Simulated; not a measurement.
# Te4V2, a composed functional: a self-consistent calculation at fixed positions

Program: an electronic-structure code (development build), plane waves with its own PAW datasets. The cell is a crystal's, with a point defect. It was generated, and needn't be a real material.

## Input

Lengths are in Å, energies in eV and positions fractional. Keys for the starting density, mixing and convergence are left out.

```yaml
crystal:
  lattice:
    - [1.814424, 3.033882, -0.038444]
    - [-1.762267, 3.003769, -0.021484]
    - [-0.067361, -0.137421, 13.637197]
  atoms:
    - { symbol: Te, position: [0.298183, 0.397866, 0.255504] }
    - { symbol: V, position: [0.718964, 0.594422, 0.741236] }
    - { symbol: Te, position: [0.28038, 0.396563, 0.631133] }
    - { symbol: Te, position: [0.655368, 0.648171, 0.127137] }
    - { symbol: V, position: [0.302482, 0.388534, 0.875557] }
    - { symbol: Te, position: [0.652406, 0.705771, 0.36891] }
kpoints:
  mp_grid: { grid: [4, 4, 1], shift: [0, 0, 0] }
magnetization:
  spin_polarized: false
scf:
  occupations: { method: methfessel_paxton, width: 0.092 }
hamiltonian:
  pseudopotentials: { kind: paw }
  xc:
    exchange: hjs_pbesol
    correlation: pbesol
    exx: { coeff: 0.154, omega: 0.251 }
basis:
  ecutwfc: 420
```

## Result

The hybrid ran on the mesh above. Its free energy and density were then corrected to a 6×6×2 mesh, by adding the change that a PBEsol run showed between the two meshes.

- Free energy: -33438.6964 eV per cell, -5573.1161 eV per atom (its zero depends on the PAW datasets)
- Valence electrons: 90
- k-points at the start of the run: 10
- Spin: not polarised

Electrons near each atom are the smooth valence density's integral over a sphere (radii in Å: Te 1.40, V 1.40). The spheres may overlap, only waves up to 11 Å⁻¹ are summed, and the values aren't ionic charges.

| Atom | Electrons |
|---|---|
| Te 1 | 14.70 |
| V 2 | 12.41 |
| Te 3 | 14.36 |
| Te 4 | 14.35 |
| V 5 | 11.67 |
| Te 6 | 14.51 |

Long-wave Fourier components of the smooth valence density, as the integral over the cell of the density times exp(-iG·r), in electrons:

| h k l | d, Å | Re | Im |
|---|---|---|---|
| 0 0 1 | 13.635 | -2.51 | -4.99 |
| 0 0 2 | 6.817 | -28.2 | -2.80 |
| 0 0 3 | 4.545 | 5.78 | 0.77 |
| 0 0 4 | 3.409 | -20.9 | 0.98 |
| 1 0 0 | 3.100 | -20.0 | -2.28 |
| 0 1 0 | 3.054 | -36.9 | 4.69 |
| 1 0 -1 | 3.035 | -6.92 | -4.93 |
| 1 1 0 | 3.018 | -22.6 | 0.96 |
| 1 0 1 | 3.011 | 5.95 | 6.66 |
| 0 1 -1 | 2.982 | -10.6 | 2.68 |
| 0 1 1 | 2.979 | 8.80 | -4.36 |
| 1 1 -1 | 2.959 | 9.59 | -2.67 |
| 1 1 1 | 2.934 | -3.89 | -0.13 |
| 1 0 -2 | 2.841 | 4.55 | 1.66 |

This state isn't known to be the ground state.
